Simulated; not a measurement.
# La2S4Pt2O2, r2SCAN: a self-consistent calculation at fixed positions

Program: an electronic-structure code (development build), plane waves with its own PAW datasets. The cell is a known structure type with other elements put in, then strained and with its atoms displaced. It was generated, and needn't be a real material.

## Input

Lengths are in Å, energies in eV and positions fractional. Keys for the starting density, mixing and convergence are left out.

```yaml
crystal:
  lattice:
    - [-0.003026, 3.718698, 0.012458]
    - [5.663205, -1.863909, 0.030118]
    - [-0.02507, -0.02707, -8.181629]
  atoms:
    - { symbol: La, position: [0.226034, 0.443528, 0.797215] }
    - { symbol: La, position: [0.76135, 0.53105, 0.167599] }
    - { symbol: S, position: [0.965858, 0.884224, 0.802325] }
    - { symbol: S, position: [0.08931, 0.103979, 0.195515] }
    - { symbol: S, position: [0.631675, 0.282747, 0.528644] }
    - { symbol: S, position: [0.377198, 0.726269, 0.43274] }
    - { symbol: Pt, position: [0.556848, 0.040883, 0.998371] }
    - { symbol: Pt, position: [0.025425, 0.009675, 0.500709] }
    - { symbol: O, position: [0.679356, 0.320177, 0.947718] }
    - { symbol: O, position: [0.40082, 0.70566, 0.040897] }
kpoints:
  mp_grid: { grid: [5, 3, 3], shift: [0.0, 0.5, 0.5] }
magnetization:
  spin_polarized: false
scf:
  occupations: { method: fermi_dirac }
  lower_state_search: "off"
hamiltonian:
  pseudopotentials: { kind: paw }
  xc: r2scan
basis:
  ecutwfc: 500
```

## Result

- Free energy: -42371.5961 eV per cell, -4237.1596 eV per atom (its zero depends on the PAW datasets)
- Energy extrapolated to zero smearing: -42371.5584 eV per cell
- Valence electrons: 94
- k-points at the start of the run: 23
- Spin: not polarised

Electrons near each atom are the smooth valence density's integral over a sphere (radii in Å: La 1.40, S 1.32, Pt 1.40, O 0.95). The spheres may overlap, only waves up to 11 Å⁻¹ are summed, and the values aren't ionic charges.

| Atom | Electrons |
|---|---|
| La 1 | 8.27 |
| La 2 | 8.43 |
| S 3 | 5.35 |
| S 4 | 5.41 |
| S 5 | 5.42 |
| S 6 | 5.33 |
| Pt 7 | 18.17 |
| Pt 8 | 16.99 |
| O 9 | 6.23 |
| O 10 | 5.85 |

Long-wave Fourier components of the smooth valence density, as its integral over the cell times exp(-iG·r), in electrons:

| h k l | d, Å | Re | Im |
|---|---|---|---|
| 0 0 1 | 8.181 | 11.7 | 0.20 |
| 0 1 0 | 5.662 | 16.8 | -5.31 |
| 0 1 -1 | 4.676 | -9.41 | -1.58 |
| 0 1 1 | 4.635 | -1.96 | -2.50 |
| 0 0 2 | 4.091 | 27.5 | 0.28 |
| 1 -1 0 | 3.535 | -0.76 | -0.55 |
| 1 0 0 | 3.531 | -2.94 | 3.03 |
| 0 1 -2 | 3.331 | 20.8 | -3.93 |
| 0 1 2 | 3.301 | 22.4 | -2.40 |
| 1 0 -1 | 3.253 | -24.6 | 6.06 |
| 1 -1 -1 | 3.249 | -18.9 | 2.14 |
| 1 -1 1 | 3.241 | -24.4 | 1.85 |
| 1 0 1 | 3.231 | -19.0 | 9.12 |
| 0 2 0 | 2.831 | 15.3 | -3.97 |

This state isn't known to be the ground state.
